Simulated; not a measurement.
# F6Mo2, LDA with spin-orbit coupling: a self-consistent calculation at fixed positions

Program: an electronic-structure code (development build), plane waves with its own PAW datasets. The cell is strained, with displaced atoms. It was generated, and needn't be a real material.

## Input

Lengths are in Å, energies in eV and positions fractional. Keys for the starting density, mixing and convergence are left out.

```yaml
crystal:
  lattice:
    - [2.347219, -4.533463, -0.003102]
    - [2.349062, -1.661701, -4.211966]
    - [5.564732, 0.004255, 0.000472]
  atoms:
    - { symbol: F, position: [0.430607, 0.768415, 0.717671] }
    - { symbol: F, position: [0.135315, 0.381072, 0.7529] }
    - { symbol: F, position: [0.719194, 0.056759, 0.778194] }
    - { symbol: F, position: [0.563023, 0.244243, 0.255464] }
    - { symbol: F, position: [0.870265, 0.629001, 0.210401] }
    - { symbol: F, position: [0.337393, 0.83482, 0.205244] }
    - { symbol: Mo, position: [0.045393, 0.998276, 0.981935] }
    - { symbol: Mo, position: [0.462506, 0.493863, 0.499428] }
kpoints:
  mp_grid: { grid: [4, 4, 4], shift: [0.0, 0.0, 0.5] }
magnetization:
  noncollinear: true
  spin_orbit: true
scf:
  occupations: { method: fermi_dirac, width: 0.0562 }
hamiltonian:
  pseudopotentials: { kind: paw_fr }
  xc: lda
basis:
  ecutwfc: 420
```

## Result

- Free energy: -14447.5288 eV per cell, -1805.9411 eV per atom (its zero depends on the PAW datasets)
- Energy extrapolated to zero smearing: -14447.4876 eV per cell
- Valence electrons: 70
- k-points at the start of the run: 32
- Spin: spinor wavefunctions, with every site's spin moment under 0.01 μB

Electrons near each atom are the smooth valence density's integral over a sphere (radii in Å: F 0.96, Mo 1.40). The spheres may overlap, only waves up to 11 Å⁻¹ are summed, and the values aren't ionic charges.

| Atom | Electrons |
|---|---|
| F 1 | 6.69 |
| F 2 | 6.86 |
| F 3 | 6.65 |
| F 4 | 6.68 |
| F 5 | 6.68 |
| F 6 | 6.81 |
| Mo 7 | 12.79 |
| Mo 8 | 13.38 |

Long-wave Fourier components of the smooth valence density, as the integral over the cell of the density times exp(-iG·r), in electrons:

| h k l | d, Å | Re | Im |
|---|---|---|---|
| 0 0 1 | 4.717 | 3.00 | 1.33 |
| 1 1 1 | 4.221 | -1.21 | -5.84 |
| 1 0 0 | 4.217 | -7.53 | -4.51 |
| 0 1 0 | 4.211 | 1.17 | 3.14 |
| 1 1 0 | 3.748 | 13.5 | 1.18 |
| 0 1 1 | 3.747 | 22.2 | 5.36 |
| 1 0 1 | 3.745 | 21.9 | 3.62 |
| 1 1 2 | 2.764 | 10.8 | 0.60 |
| 1 0 -1 | 2.762 | 12.0 | -1.93 |
| 0 1 -1 | 2.758 | 11.5 | -1.95 |
| 2 1 1 | 2.553 | -5.09 | -0.66 |
| 1 2 1 | 2.550 | 0.68 | -0.88 |
| 1 -1 0 | 2.548 | 0.72 | 3.36 |
| 0 1 2 | 2.384 | 5.85 | 1.31 |

A later search on this cell and these settings reached a lower state, so the state above isn't the ground state.
